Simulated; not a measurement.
# Na2H2, r2SCAN: a self-consistent calculation at fixed positions

Program: an electronic-structure code (development build), plane waves with its own PAW datasets. The cell is strained, with displaced atoms. It was generated, and needn't be a real material.

## Input

Lengths are in Å, energies in eV and positions fractional. Keys for the starting density, mixing and convergence are left out.

```yaml
crystal:
  lattice:
    - [-2.479225, 4.966873, 2.476913]
    - [2.515658, 0.027251, 2.458843]
    - [2.52449, 2.496859, 0.01842]
  atoms:
    - { symbol: Na, position: [0.01584, 0.006153, 0.986437] }
    - { symbol: Na, position: [0.482065, 0.451321, 0.089602] }
    - { symbol: H, position: [0.256617, 0.748756, 0.462239] }
    - { symbol: H, position: [0.727871, 0.258452, 0.484423] }
kpoints:
  mp_grid: { grid: [3, 6, 6], shift: [0.0, 0.0, 0.0] }
magnetization:
  spin_polarized: false
scf:
  occupations: { method: fermi_dirac, width: 0.0856 }
  lower_state_search: "off"
hamiltonian:
  pseudopotentials: { kind: paw }
  xc: r2scan
basis:
  ecutwfc: 500
```

## Result

- Free energy: -3010.1126 eV per cell, -752.5281 eV per atom (its zero depends on the PAW datasets)
- Energy extrapolated to zero smearing: -3010.1126 eV per cell
- Valence electrons: 20
- k-points at the start of the run: 56
- Spin: not polarised

Electrons near each atom are the smooth valence density's integral over a sphere (radii in Å: Na 1.40, H 0.66). The spheres may overlap, only waves up to 11 Å⁻¹ are summed, and the values aren't ionic charges.

| Atom | Electrons |
|---|---|
| Na 1 | 8.22 |
| Na 2 | 8.27 |
| H 3 | 0.63 |
| H 4 | 0.62 |

Long-wave Fourier components of the smooth valence density, as its integral over the cell times exp(-iG·r), in electrons:

| h k l | d, Å | Re | Im |
|---|---|---|---|
| 1 0 0 | 5.727 | -0.19 | -1.67 |
| 0 1 1 | 3.034 | 0.38 | 2.02 |
| 1 0 1 | 2.993 | 0.69 | 2.82 |
| 0 1 0 | 2.960 | 0.25 | -2.24 |
| 1 1 1 | 2.891 | 11.5 | -1.61 |
| 2 0 0 | 2.863 | 11.2 | 0.01 |
| 0 0 1 | 2.862 | 10.5 | -3.21 |
| 1 -1 0 | 2.849 | 11.3 | -1.77 |
| 1 -1 -1 | 2.511 | 13.2 | 1.20 |
| 2 0 1 | 2.483 | 13.2 | -2.37 |
| 1 1 0 | 2.454 | 12.9 | 1.67 |
| 2 1 1 | 2.284 | 0.01 | -0.67 |
| 2 -1 0 | 2.275 | 0.17 | -0.42 |
| 1 0 -1 | 2.273 | 1.35 | -4.73 |

This state isn't known to be the ground state.
